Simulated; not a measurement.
# NBi, PBE: a self-consistent calculation at fixed positions

Program: an electronic-structure code (development build), plane waves with its own PAW datasets. The cell is a known structure type with other elements put in, at an estimated volume. It was generated, and needn't be a real material.

## Input

Lengths are in Å, energies in eV and positions fractional. Keys for the starting density, mixing and convergence are left out.

```yaml
crystal:
  lattice:
    - [0.0, 2.801198, 2.801198]
    - [2.801198, 0.0, 2.801198]
    - [2.801198, 2.801198, 0.0]
  atoms:
    - { symbol: "N", position: [0.0, 0.0, 0.0] }
    - { symbol: Bi, position: [0.5, 0.5, 0.5] }
kpoints:
  mp_grid: { grid: [6, 6, 6], shift: [0.0, 0.0, 0.0] }
magnetization:
  spin_polarized: false
scf:
  occupations: { method: fermi_dirac }
  lower_state_search: "off"
hamiltonian:
  pseudopotentials: { kind: paw }
  xc: pbe
basis:
  ecutwfc: 420
```

## Result

- Free energy: -12778.3190 eV per cell, -6389.1595 eV per atom (its zero depends on the PAW datasets)
- Energy extrapolated to zero smearing: -12778.3155 eV per cell
- Valence electrons: 20
- k-points at the start of the run: 16
- Spin: not polarised

Electrons near each atom are the smooth valence density's integral over a sphere (radii in Å: N 1.02, Bi 1.40). The spheres may overlap, only waves up to 11 Å⁻¹ are summed, and the values aren't ionic charges.

| Atom | Electrons |
|---|---|
| N 1 | 4.41 |
| Bi 2 | 12.47 |

Long-wave Fourier components of the smooth valence density, as its integral over the cell times exp(-iG·r), in electrons:

| h k l | d, Å | Re | Im |
|---|---|---|---|
| 0 1 0 | 3.235 | -4.82 | 0.00 |
| 1 0 0 | 3.235 | -4.82 | 0.00 |
| 0 0 1 | 3.235 | -4.82 | 0.00 |
| 1 1 1 | 3.235 | -4.82 | 0.00 |
| 0 1 1 | 2.801 | 10.4 | 0.00 |
| 1 0 1 | 2.801 | 10.4 | 0.00 |
| 1 1 0 | 2.801 | 10.4 | 0.00 |
| 1 -1 0 | 1.981 | 6.24 | 0.00 |
| 0 1 -1 | 1.981 | 6.24 | 0.00 |
| 1 0 -1 | 1.981 | 6.24 | 0.00 |
| 1 1 2 | 1.981 | 6.24 | 0.00 |
| 1 2 1 | 1.981 | 6.24 | 0.00 |
| 2 1 1 | 1.981 | 6.24 | 0.00 |
| 1 -1 1 | 1.689 | -1.80 | 0.00 |

This state isn't known to be the ground state.
